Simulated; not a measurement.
# PtLa2Si4Al6, r2SCAN: a self-consistent calculation at fixed positions

Program: an electronic-structure code (development build), plane waves with its own PAW datasets. The cell is a known structure type with other elements put in, at an estimated volume. It was generated, and needn't be a real material.

## Input

Lengths are in Å, energies in eV and positions fractional. Keys for the starting density, mixing and convergence are left out.

```yaml
crystal:
  lattice:
    - [4.226241, 0.0, 0.0]
    - [-2.11312, 3.660036, 0.0]
    - [-2.11312, 1.220012, 17.290358]
  atoms:
    - { symbol: Pt, position: [0.0, 0.0, 0.0] }
    - { symbol: La, position: [0.43357, 0.56643, 0.30081] }
    - { symbol: La, position: [0.56643, 0.43357, 0.69919] }
    - { symbol: Si, position: [0.13491, 0.86509, 0.40473] }
    - { symbol: Si, position: [0.86509, 0.13491, 0.59527] }
    - { symbol: Al, position: [0.68206, 0.31794, 0.04608] }
    - { symbol: Al, position: [0.31794, 0.68206, 0.95392] }
    - { symbol: Al, position: [0.81494, 0.18506, 0.44472] }
    - { symbol: Al, position: [0.18506, 0.81494, 0.55528] }
    - { symbol: Si, position: [0.73371, 0.26629, 0.20103] }
    - { symbol: Si, position: [0.26629, 0.73371, 0.79897] }
    - { symbol: Al, position: [0.04996, 0.95004, 0.14988] }
    - { symbol: Al, position: [0.95004, 0.04996, 0.85012] }
kpoints:
  mp_grid: { grid: [5, 5, 1], shift: [0.0, 0.0, 0.5] }
magnetization:
  spin_polarized: false
scf:
  occupations: { method: fermi_dirac, width: 0.0131 }
  lower_state_search: "off"
hamiltonian:
  pseudopotentials: { kind: paw }
  xc: r2scan
basis:
  ecutwfc: 500
```

## Result

- Free energy: -30872.4624 eV per cell, -2374.8048 eV per atom (its zero depends on the PAW datasets)
- Energy extrapolated to zero smearing: -30872.4609 eV per cell
- Valence electrons: 74
- k-points at the start of the run: 9
- Spin: not polarised

Electrons near each atom are the smooth valence density's integral over a sphere (radii in Å: Pt 1.40, La 1.40, Si 1.40, Al 1.40). The spheres may overlap, only waves up to 11 Å⁻¹ are summed, and the values aren't ionic charges.

| Atom | Electrons |
|---|---|
| Pt 1 | 17.33 |
| La 2 | 8.27 |
| La 3 | 8.27 |
| Si 4 | 3.52 |
| Si 5 | 3.52 |
| Al 6 | 2.21 |
| Al 7 | 2.21 |
| Al 8 | 2.11 |
| Al 9 | 2.11 |
| Si 10 | 3.47 |
| Si 11 | 3.47 |
| Al 12 | 2.07 |
| Al 13 | 2.07 |

Long-wave Fourier components of the smooth valence density, as its integral over the cell times exp(-iG·r), in electrons:

| h k l | d, Å | Re | Im |
|---|---|---|---|
| 0 0 1 | 17.290 | 10.5 | 0.00 |
| 0 0 2 | 8.645 | 4.91 | 0.00 |
| 0 0 3 | 5.763 | 22.5 | 0.00 |
| 0 0 4 | 4.323 | 15.5 | 0.00 |
| 1 0 0 | 3.651 | 6.77 | 0.00 |
| 0 1 0 | 3.651 | 6.77 | 0.00 |
| 1 -1 -1 | 3.651 | 6.77 | 0.00 |
| 1 0 -1 | 3.624 | 14.9 | 0.00 |
| 0 1 1 | 3.624 | 14.9 | 0.00 |
| 1 -1 0 | 3.624 | 14.9 | 0.00 |
| 1 0 1 | 3.522 | 11.5 | 0.00 |
| 0 1 -1 | 3.522 | 11.5 | 0.00 |
| 1 -1 -2 | 3.522 | 11.5 | 0.00 |
| 0 0 5 | 3.458 | 9.16 | 0.00 |

This state isn't known to be the ground state.
